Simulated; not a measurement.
# F5TlCs3, PBE: a self-consistent calculation at fixed positions

Program: an electronic-structure code (development build), plane waves with its own PAW datasets. The cell is a crystal's, with a point defect. It was generated, and needn't be a real material.

## Input

Lengths are in Å, energies in eV and positions fractional. Keys for the starting density, mixing and convergence are left out.

```yaml
crystal:
  lattice:
    - [0.004488, 6.705311, 0.054257]
    - [6.519502, 0.004488, 0.140252]
    - [3.162434, 3.316385, -4.742926]
  atoms:
    - { symbol: F, position: [0.296203, 0.996753, 0.005433] }
    - { symbol: F, position: [0.01125, 0.704808, 0.993874] }
    - { symbol: F, position: [0.711778, 0.99873, 0.996409] }
    - { symbol: Tl, position: [0.000761, 0.006514, 0.001442] }
    - { symbol: F, position: [0.220201, 0.208998, 0.579305] }
    - { symbol: F, position: [0.793927, 0.784897, 0.42441] }
    - { symbol: Cs, position: [0.492275, 0.495048, 0.00914] }
    - { symbol: Cs, position: [0.751928, 0.242637, 0.505289] }
    - { symbol: Cs, position: [0.255127, 0.755711, 0.490289] }
kpoints:
  mp_grid: { grid: [3, 3, 4], shift: [0.0, 0.0, 0.5] }
magnetization:
  spin_polarized: false
scf:
  occupations: { method: cold, width: 0.0771 }
  lower_state_search: "off"
hamiltonian:
  pseudopotentials: { kind: paw }
  xc: pbe
basis:
  ecutwfc: 420
```

## Result

- Free energy: -32501.6681 eV per cell, -3611.2965 eV per atom (its zero depends on the PAW datasets)
- Energy extrapolated to zero smearing: -32501.6662 eV per cell
- Valence electrons: 75
- k-points at the start of the run: 18
- Spin: not polarised

Electrons near each atom are the smooth valence density's integral over a sphere (radii in Å: F 0.96, Tl 1.40, Cs 1.40). The spheres may overlap, only waves up to 11 Å⁻¹ are summed, and the values aren't ionic charges.

| Atom | Electrons |
|---|---|
| F 1 | 6.75 |
| F 2 | 6.76 |
| F 3 | 6.76 |
| Tl 4 | 11.96 |
| F 5 | 6.73 |
| F 6 | 6.72 |
| Cs 7 | 6.70 |
| Cs 8 | 6.71 |
| Cs 9 | 6.72 |

Long-wave Fourier components of the smooth valence density, as its integral over the cell times exp(-iG·r), in electrons:

| h k l | d, Å | Re | Im |
|---|---|---|---|
| 1 0 0 | 5.552 | 10.3 | -0.88 |
| 0 1 0 | 5.512 | 19.3 | 5.93 |
| 1 0 1 | 5.470 | 9.94 | -0.38 |
| 0 1 1 | 5.301 | 18.6 | 5.93 |
| 0 0 1 | 4.837 | 12.2 | -0.27 |
| 1 1 1 | 4.675 | 11.7 | 5.35 |
| 1 -1 0 | 4.670 | 11.2 | -5.89 |
| 1 1 0 | 3.433 | 4.36 | 5.78 |
| 1 -1 1 | 3.392 | 3.27 | -4.59 |
| 2 0 1 | 3.352 | 26.5 | -1.45 |
| 1 -1 -1 | 3.328 | 3.05 | -4.34 |
| 1 1 2 | 3.294 | 2.74 | 5.50 |
| 0 2 1 | 3.258 | 36.2 | -3.36 |
| 0 1 -1 | 2.939 | 5.77 | 4.76 |

This state isn't known to be the ground state.
